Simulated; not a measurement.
# La4Pb2Zn10, PBE: a self-consistent calculation at fixed positions

Program: an electronic-structure code (development build), plane waves with its own PAW datasets. The cell is strained, with displaced atoms. It was generated, and needn't be a real material.

## Input

Lengths are in Å, energies in eV and positions fractional. Keys for the starting density, mixing and convergence are left out.

```yaml
crystal:
  lattice:
    - [4.627764, -0.068844, -0.017033]
    - [2.441121, -8.255841, -0.043707]
    - [0.034298, -0.03834, -8.836226]
  atoms:
    - { symbol: La, position: [0.806863, 0.396203, 0.761614] }
    - { symbol: La, position: [0.180899, 0.602964, 0.23024] }
    - { symbol: La, position: [0.020142, 0.99631, 0.99009] }
    - { symbol: La, position: [0.014571, 0.987107, 0.500527] }
    - { symbol: Pb, position: [0.513704, 0.078295, 0.726185] }
    - { symbol: Pb, position: [0.567269, 0.87483, 0.237411] }
    - { symbol: Zn, position: [0.18138, 0.634272, 0.891199] }
    - { symbol: Zn, position: [0.774699, 0.380369, 0.404829] }
    - { symbol: Zn, position: [0.817, 0.368849, 0.091864] }
    - { symbol: Zn, position: [0.160061, 0.665011, 0.603224] }
    - { symbol: Zn, position: [0.321542, 0.307886, 0.9965] }
    - { symbol: Zn, position: [0.655395, 0.688831, 0.473838] }
    - { symbol: Zn, position: [0.541766, 0.716124, 0.992253] }
    - { symbol: Zn, position: [0.30108, 0.306753, 0.515442] }
    - { symbol: Zn, position: [0.629456, 0.766255, 0.754084] }
    - { symbol: Zn, position: [0.413961, 0.185036, 0.254245] }
kpoints:
  mp_grid: { grid: [4, 3, 2], shift: [0.5, 0.0, 0.0] }
magnetization:
  spin_polarized: false
scf:
  occupations: { method: fermi_dirac }
  lower_state_search: "off"
hamiltonian:
  pseudopotentials: { kind: paw }
  xc: pbe
basis:
  ecutwfc: 420
```

## Result

- Free energy: -82007.0598 eV per cell, -5125.4412 eV per atom (its zero depends on the PAW datasets)
- Energy extrapolated to zero smearing: -82006.9079 eV per cell
- Valence electrons: 192
- k-points at the start of the run: 12
- Spin: not polarised

Electrons near each atom are the smooth valence density's integral over a sphere (radii in Å: La 1.40, Pb 1.40, Zn 1.40). The spheres may overlap, only waves up to 11 Å⁻¹ are summed, and the values aren't ionic charges.

| Atom | Electrons |
|---|---|
| La 1 | 8.26 |
| La 2 | 8.28 |
| La 3 | 8.25 |
| La 4 | 8.26 |
| Pb 5 | 12.34 |
| Pb 6 | 12.42 |
| Zn 7 | 11.50 |
| Zn 8 | 11.28 |
| Zn 9 | 11.33 |
| Zn 10 | 11.36 |
| Zn 11 | 11.39 |
| Zn 12 | 11.46 |
| Zn 13 | 11.75 |
| Zn 14 | 11.37 |
| Zn 15 | 11.54 |
| Zn 16 | 11.30 |

Long-wave Fourier components of the smooth valence density, as its integral over the cell times exp(-iG·r), in electrons:

| h k l | d, Å | Re | Im |
|---|---|---|---|
| 0 0 1 | 8.836 | 1.03 | 2.07 |
| 0 1 0 | 8.218 | -14.3 | 7.35 |
| 0 1 1 | 6.043 | -15.3 | 0.78 |
| 0 1 -1 | 5.992 | 12.4 | 0.72 |
| 1 1 0 | 4.489 | -20.4 | -3.10 |
| 1 0 0 | 4.418 | -24.4 | -0.22 |
| 0 0 2 | 4.418 | 12.1 | -0.43 |
| 0 2 0 | 4.109 | -31.9 | 1.10 |
| 1 1 1 | 4.017 | -2.68 | -1.20 |
| 1 1 -1 | 3.987 | 12.0 | -5.17 |
| 1 0 1 | 3.959 | 0.36 | -2.14 |
| 1 0 -1 | 3.944 | -6.14 | -9.34 |
| 0 1 2 | 3.905 | -22.2 | -9.09 |
| 0 1 -2 | 3.878 | -15.3 | 1.14 |

This state isn't known to be the ground state.
